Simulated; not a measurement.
# Pd3Tl3Ce3, PBE: a self-consistent calculation at fixed positions

Program: an electronic-structure code (development build), plane waves with its own PAW datasets. The cell matches entry 1524360 of the Crystallography Open Database, at 0.981 times its volume per atom.

## Input

Lengths are in Å, energies in eV and positions fractional. Keys for the starting density, mixing and convergence are left out.

```yaml
crystal:
  lattice:
    - [7.790997, 0.0, 0.0]
    - [-3.895499, 6.747202, 0.0]
    - [0.0, 0.0, 3.93823]
  atoms:
    - { symbol: Pd, position: [0.0, 0.0, 0.5] }
    - { symbol: Tl, position: [0.245, 0.0, 0.0] }
    - { symbol: Tl, position: [0.755, 0.755, 0.0] }
    - { symbol: Tl, position: [0.0, 0.245, 0.0] }
    - { symbol: Pd, position: [0.3333, 0.6667, 0.0] }
    - { symbol: Pd, position: [0.6667, 0.3333, 0.0] }
    - { symbol: Ce, position: [0.585, 0.0, 0.5] }
    - { symbol: Ce, position: [0.415, 0.415, 0.5] }
    - { symbol: Ce, position: [0.0, 0.585, 0.5] }
kpoints:
  mp_grid: { grid: [3, 3, 5], shift: [0.0, 0.0, 0.5] }
magnetization:
  spin_polarized: false
scf:
  occupations: { method: fermi_dirac }
  lower_state_search: "off"
hamiltonian:
  pseudopotentials: { kind: paw }
  xc: pbe
basis:
  ecutwfc: 420
```

## Result

- Free energy: -74982.9249 eV per cell, -8331.4361 eV per atom (its zero depends on the PAW datasets)
- Energy extrapolated to zero smearing: -74982.5865 eV per cell
- Valence electrons: 129
- k-points at the start of the run: 12
- Spin: not polarised

Electrons near each atom are the smooth valence density's integral over a sphere (radii in Å: Pd 1.40, Tl 1.40, Ce 1.40). The spheres may overlap, only waves up to 11 Å⁻¹ are summed, and the values aren't ionic charges.

| Atom | Electrons |
|---|---|
| Pd 1 | 17.45 |
| Tl 2 | 11.47 |
| Tl 3 | 11.47 |
| Tl 4 | 11.47 |
| Pd 5 | 17.32 |
| Pd 6 | 17.32 |
| Ce 7 | 9.33 |
| Ce 8 | 9.33 |
| Ce 9 | 9.33 |

Long-wave Fourier components of the smooth valence density, as its integral over the cell times exp(-iG·r), in electrons:

| h k l | d, Å | Re | Im |
|---|---|---|---|
| 1 -1 0 | 6.747 | 5.00 | 0.00 |
| 0 1 0 | 6.747 | 5.02 | 0.00 |
| 1 0 0 | 6.747 | 5.02 | 0.00 |
| 0 0 1 | 3.938 | 20.5 | 0.00 |
| 1 -2 0 | 3.896 | 25.1 | -4.59 |
| 2 -1 0 | 3.896 | 25.1 | 4.59 |
| 1 1 0 | 3.896 | 25.1 | -4.59 |
| 1 -1 1 | 3.401 | -13.3 | 0.00 |
| 1 -1 -1 | 3.401 | -13.3 | 0.00 |
| 0 1 1 | 3.401 | -13.3 | 0.00 |
| 0 1 -1 | 3.401 | -13.3 | 0.00 |
| 1 0 1 | 3.401 | -13.3 | 0.00 |
| 1 0 -1 | 3.401 | -13.3 | 0.00 |
| 2 -2 0 | 3.374 | 2.97 | 0.00 |

This state isn't known to be the ground state.
